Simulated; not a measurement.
# P6Ni2, r2SCAN: a self-consistent calculation at fixed positions

Program: an electronic-structure code (development build), plane waves with its own PAW datasets. The cell is a known structure type with other elements put in, at an estimated volume. It was generated, and needn't be a real material.

## Input

Lengths are in Å, energies in eV and positions fractional. Keys for the starting density, mixing and convergence are left out.

```yaml
crystal:
  lattice:
    - [2.50373, -1.791176, -4.528249]
    - [0.0, 3.07846, -4.528249]
    - [3.483744, 1.791176, 4.528249]
  atoms:
    - { symbol: P, position: [0.917, 0.583, 0.75] }
    - { symbol: P, position: [0.25, 0.917, 0.75] }
    - { symbol: P, position: [0.583, 0.25, 0.75] }
    - { symbol: P, position: [0.083, 0.417, 0.25] }
    - { symbol: P, position: [0.75, 0.083, 0.25] }
    - { symbol: P, position: [0.417, 0.75, 0.25] }
    - { symbol: Ni, position: [0.0, 0.0, 0.0] }
    - { symbol: Ni, position: [0.5, 0.5, 0.5] }
kpoints:
  mp_grid: { grid: [4, 4, 4], shift: [0.0, 0.0, 0.0] }
magnetization:
  spin_polarized: false
scf:
  occupations: { method: fermi_dirac, width: 0.0654 }
  lower_state_search: "off"
hamiltonian:
  pseudopotentials: { kind: paw }
  xc: r2scan
basis:
  ecutwfc: 500
```

## Result

- Free energy: -16242.1075 eV per cell, -2030.2634 eV per atom (its zero depends on the PAW datasets)
- Energy extrapolated to zero smearing: -16242.0751 eV per cell
- Valence electrons: 66
- k-points at the start of the run: 13
- Spin: not polarised

Electrons near each atom are the smooth valence density's integral over a sphere (radii in Å: P 1.39, Ni 1.38). The spheres may overlap, only waves up to 11 Å⁻¹ are summed, and the values aren't ionic charges.

| Atom | Electrons |
|---|---|
| P 1 | 4.31 |
| P 2 | 4.31 |
| P 3 | 4.31 |
| P 4 | 4.31 |
| P 5 | 4.31 |
| P 6 | 4.31 |
| Ni 7 | 18.60 |
| Ni 8 | 18.60 |

Long-wave Fourier components of the smooth valence density, as its integral over the cell times exp(-iG·r), in electrons:

| h k l | d, Å | Re | Im |
|---|---|---|---|
| 1 0 -1 | 4.027 | 30.4 | 0.00 |
| 1 1 0 | 4.027 | 30.4 | 0.00 |
| 0 1 -1 | 4.027 | 30.4 | 0.00 |
| 0 1 1 | 2.972 | 27.1 | 0.00 |
| 1 0 1 | 2.972 | 27.1 | 0.00 |
| 1 1 -2 | 2.972 | 27.1 | 0.00 |
| 2 1 -1 | 2.738 | 22.1 | 0.00 |
| 1 -1 0 | 2.738 | 22.1 | 0.00 |
| 1 2 -1 | 2.738 | 22.1 | 0.00 |
| 0 0 2 | 2.542 | 18.5 | 0.00 |
| 2 1 0 | 2.411 | -4.49 | 0.00 |
| 2 1 -2 | 2.411 | 4.49 | 0.00 |
| 1 2 0 | 2.411 | 4.49 | 0.00 |
| 1 -1 1 | 2.411 | 4.49 | 0.00 |

This state isn't known to be the ground state.
